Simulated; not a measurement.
# Se8Ni2, PBEsol with spin-orbit coupling: a self-consistent calculation at fixed positions

Program: an electronic-structure code (development build), plane waves with its own PAW datasets. The cell is a known structure type with other elements put in, then strained and with its atoms displaced. It was generated, and needn't be a real material.

## Input

Lengths are in Å, energies in eV and positions fractional. Keys for the starting density, mixing and convergence are left out.

```yaml
crystal:
  lattice:
    - [4.571679, 0.021819, 0.072531]
    - [0.036007, 7.53636, 0.038072]
    - [-0.68857, 0.032169, 7.255757]
  atoms:
    - { symbol: Se, position: [0.583378, 0.253749, 0.331125] }
    - { symbol: Se, position: [0.438482, 0.746826, 0.673362] }
    - { symbol: Ni, position: [0.005273, 0.994434, 0.9961] }
    - { symbol: Ni, position: [0.013498, 0.484925, 0.004282] }
    - { symbol: Se, position: [0.29946, 0.040387, 0.282289] }
    - { symbol: Se, position: [0.701646, 0.545022, 0.712675] }
    - { symbol: Se, position: [0.692856, 0.95607, 0.712849] }
    - { symbol: Se, position: [0.296393, 0.455226, 0.291811] }
    - { symbol: Se, position: [0.697102, 0.251476, 0.064633] }
    - { symbol: Se, position: [0.301977, 0.756964, 0.932405] }
kpoints:
  mp_grid: { grid: [4, 3, 3], shift: [0.0, 0.5, 0.0] }
magnetization:
  noncollinear: true
  spin_orbit: true
scf:
  occupations: { method: fermi_dirac }
hamiltonian:
  pseudopotentials: { kind: paw_fr }
  xc: pbesol
basis:
  ecutwfc: 420
```

## Result

- Free energy: -54995.3172 eV per cell, -5499.5317 eV per atom (its zero depends on the PAW datasets)
- Energy extrapolated to zero smearing: -54995.2793 eV per cell
- Valence electrons: 164
- k-points at the start of the run: 19
- Spin: spinor wavefunctions, with every site's spin moment under 0.01 μB

Electrons near each atom are the smooth valence density's integral over a sphere (radii in Å: Se 1.40, Ni 1.38). The spheres may overlap, only waves up to 11 Å⁻¹ are summed, and the values aren't ionic charges.

| Atom | Electrons |
|---|---|
| Se 1 | 16.17 |
| Se 2 | 16.59 |
| Ni 3 | 17.60 |
| Ni 4 | 17.54 |
| Se 5 | 15.31 |
| Se 6 | 15.62 |
| Se 7 | 15.53 |
| Se 8 | 15.49 |
| Se 9 | 15.45 |
| Se 10 | 15.48 |

Long-wave Fourier components of the smooth valence density, as its integral over the cell times exp(-iG·r), in electrons:

| h k l | d, Å | Re | Im |
|---|---|---|---|
| 0 1 0 | 7.536 | 0.09 | -0.67 |
| 0 0 1 | 7.266 | 33.4 | 0.40 |
| 0 1 1 | 5.256 | -48.3 | 0.10 |
| 0 1 -1 | 5.205 | 51.2 | -1.73 |
| 1 0 0 | 4.558 | -17.3 | -0.54 |
| 1 0 -1 | 4.006 | 64.5 | -0.95 |
| 1 1 0 | 3.918 | 20.9 | -2.02 |
| 1 -1 0 | 3.882 | -21.7 | 1.75 |
| 0 2 0 | 3.768 | 22.8 | 5.69 |
| 1 0 1 | 3.731 | 9.48 | -4.05 |
| 0 0 2 | 3.633 | -10.4 | 0.50 |
| 1 1 -1 | 3.542 | -7.29 | -0.13 |
| 1 -1 -1 | 3.532 | 6.70 | -1.29 |
| 1 1 1 | 3.362 | 42.3 | -1.80 |

This state isn't known to be the ground state.
